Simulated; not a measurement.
# Sr4In4H4Si4Ge, a composed functional: a self-consistent calculation at fixed positions

Program: an electronic-structure code (development build), plane waves with its own PAW datasets. The cell is a crystal's, with a point defect. It was generated, and needn't be a real material.

## Input

Lengths are in Å, energies in eV and positions fractional. Keys for the starting density, mixing and convergence are left out.

```yaml
crystal:
  lattice:
    - [4.416936, 7.316423, 0.029588]
    - [-4.363483, 7.285562, 0.244778]
    - [-0.128518, 0.094604, 5.269154]
  atoms:
    - { symbol: Sr, position: [0.008996, 0.982524, 0.003877] }
    - { symbol: Sr, position: [0.993154, 0.491315, 0.019077] }
    - { symbol: Sr, position: [0.496604, 0.007415, 0.998516] }
    - { symbol: Sr, position: [0.500507, 0.495514, 0.002298] }
    - { symbol: In, position: [0.332505, 0.338932, 0.544056] }
    - { symbol: In, position: [0.330764, 0.832835, 0.550576] }
    - { symbol: In, position: [0.833741, 0.342881, 0.55753] }
    - { symbol: In, position: [0.837061, 0.83329, 0.553654] }
    - { symbol: H, position: [0.322719, 0.330383, 0.900078] }
    - { symbol: H, position: [0.33845, 0.836067, 0.896125] }
    - { symbol: H, position: [0.834391, 0.336719, 0.902653] }
    - { symbol: H, position: [0.837471, 0.82402, 0.899171] }
    - { symbol: Si, position: [0.174113, 0.153408, 0.45413] }
    - { symbol: Si, position: [0.156597, 0.669467, 0.443571] }
    - { symbol: Si, position: [0.666463, 0.176484, 0.428308] }
    - { symbol: Si, position: [0.679123, 0.661908, 0.442164] }
    - { symbol: Ge, position: [0.567414, 0.530944, 0.475803] }
kpoints:
  mp_grid: { grid: [3, 3, 4], shift: [0.0, 0.0, 0.0] }
magnetization:
  spin_polarized: false
scf:
  occupations: { method: fermi_dirac }
  lower_state_search: "off"
hamiltonian:
  pseudopotentials: { kind: paw }
  xc: { exchange: pbe, correlation: lyp }
basis:
  ecutwfc: 420
```

## Result

- Free energy: -43448.4670 eV per cell, -2555.7922 eV per atom (its zero depends on the PAW datasets)
- Energy extrapolated to zero smearing: -43448.3847 eV per cell
- Valence electrons: 126
- k-points at the start of the run: 19
- Spin: not polarised

Electrons near each atom are the smooth valence density's integral over a sphere (radii in Å: Sr 1.40, In 1.40, H 0.66, Si 1.40, Ge 1.40). The spheres may overlap, only waves up to 11 Å⁻¹ are summed, and the values aren't ionic charges.

| Atom | Electrons |
|---|---|
| Sr 1 | 8.03 |
| Sr 2 | 8.05 |
| Sr 3 | 8.03 |
| Sr 4 | 8.22 |
| In 5 | 11.75 |
| In 6 | 11.89 |
| In 7 | 12.15 |
| In 8 | 11.80 |
| H 9 | 0.69 |
| H 10 | 0.70 |
| H 11 | 0.71 |
| H 12 | 0.70 |
| Si 13 | 3.39 |
| Si 14 | 3.45 |
| Si 15 | 3.36 |
| Si 16 | 4.57 |
| Ge 17 | 14.41 |

Long-wave Fourier components of the smooth valence density, as its integral over the cell times exp(-iG·r), in electrons:

| h k l | d, Å | Re | Im |
|---|---|---|---|
| 1 0 0 | 7.547 | -11.1 | 4.89 |
| 0 1 0 | 7.490 | -13.9 | 2.98 |
| 1 1 0 | 7.297 | 10.6 | -7.43 |
| 0 0 1 | 5.262 | -30.3 | 8.62 |
| 0 1 1 | 4.434 | 12.0 | -0.54 |
| 1 -1 0 | 4.386 | 11.4 | -5.79 |
| 1 0 -1 | 4.364 | 9.53 | -5.76 |
| 1 1 1 | 4.345 | -9.50 | 5.51 |
| 1 0 1 | 4.270 | 10.2 | -2.95 |
| 2 1 0 | 4.270 | -6.02 | 8.33 |
| 1 2 0 | 4.239 | -8.19 | 10.8 |
| 1 1 -1 | 4.195 | -8.88 | 7.31 |
| 0 1 -1 | 4.187 | 11.8 | -5.08 |
| 2 0 0 | 3.773 | 6.93 | 19.5 |

This state isn't known to be the ground state.
